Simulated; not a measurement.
# Ti4Ga4, PBE with spin-orbit coupling: a self-consistent calculation at fixed positions

Program: an electronic-structure code (development build), plane waves with its own PAW datasets. The cell is a known structure type with other elements put in, at an estimated volume. It was generated, and needn't be a real material.

## Input

Lengths are in Å, energies in eV and positions fractional. Keys for the starting density, mixing and convergence are left out.

```yaml
crystal:
  lattice:
    - [3.666341, 0.0, 0.0]
    - [0.0, 6.57874, 0.0]
    - [0.0, 0.0, 5.039445]
  atoms:
    - { symbol: Ti, position: [0.0, 0.5, 0.0] }
    - { symbol: Ti, position: [0.5, 0.5, 0.5] }
    - { symbol: Ga, position: [0.0, 0.766, 0.625] }
    - { symbol: Ga, position: [0.0, 0.234, 0.625] }
    - { symbol: Ga, position: [0.5, 0.288, 0.078] }
    - { symbol: Ga, position: [0.5, 0.712, 0.078] }
    - { symbol: Ti, position: [0.5, 0.0, 0.5] }
    - { symbol: Ti, position: [0.0, 0.0, 0.0] }
kpoints:
  mp_grid: { grid: [5, 3, 4], shift: [0.0, 0.5, 0.0] }
magnetization:
  noncollinear: true
  spin_orbit: true
scf:
  occupations: { method: gaussian, width: 0.0531 }
hamiltonian:
  pseudopotentials: { kind: paw_fr }
  xc: pbe
basis:
  ecutwfc: 420
```

## Result

- Free energy: -25129.6781 eV per cell, -3141.2098 eV per atom (its zero depends on the PAW datasets)
- Energy extrapolated to zero smearing: -25129.6719 eV per cell
- Valence electrons: 100
- k-points at the start of the run: 18
- Spin: spinor wavefunctions, with every site's spin moment under 0.01 μB

Electrons near each atom are the smooth valence density's integral over a sphere (radii in Å: Ti 1.40, Ga 1.40). The spheres may overlap, only waves up to 11 Å⁻¹ are summed, and the values aren't ionic charges.

| Atom | Electrons |
|---|---|
| Ti 1 | 11.46 |
| Ti 2 | 11.07 |
| Ga 3 | 12.52 |
| Ga 4 | 12.52 |
| Ga 5 | 12.54 |
| Ga 6 | 12.54 |
| Ti 7 | 11.05 |
| Ti 8 | 11.07 |

Long-wave Fourier components of the smooth valence density, as its integral over the cell times exp(-iG·r), in electrons:

| h k l | d, Å | Re | Im |
|---|---|---|---|
| 0 1 0 | 6.579 | -3.26 | 0.00 |
| 0 0 1 | 5.039 | 3.97 | 5.36 |
| 0 1 1 | 4.001 | -5.89 | 3.83 |
| 0 1 -1 | 4.001 | -5.89 | -3.83 |
| 1 0 0 | 3.666 | 0.06 | 0.00 |
| 0 2 0 | 3.289 | -4.37 | 0.00 |
| 1 1 0 | 3.203 | 6.30 | 0.00 |
| 1 -1 0 | 3.203 | 6.30 | 0.00 |
| 1 0 1 | 2.965 | 0.24 | 21.4 |
| 1 0 -1 | 2.965 | 0.24 | -21.4 |
| 0 2 1 | 2.755 | -1.53 | -4.67 |
| 0 2 -1 | 2.755 | -1.53 | 4.67 |
| 1 1 1 | 2.703 | 2.31 | -0.68 |
| 1 1 -1 | 2.703 | 2.31 | 0.68 |

This state isn't known to be the ground state.
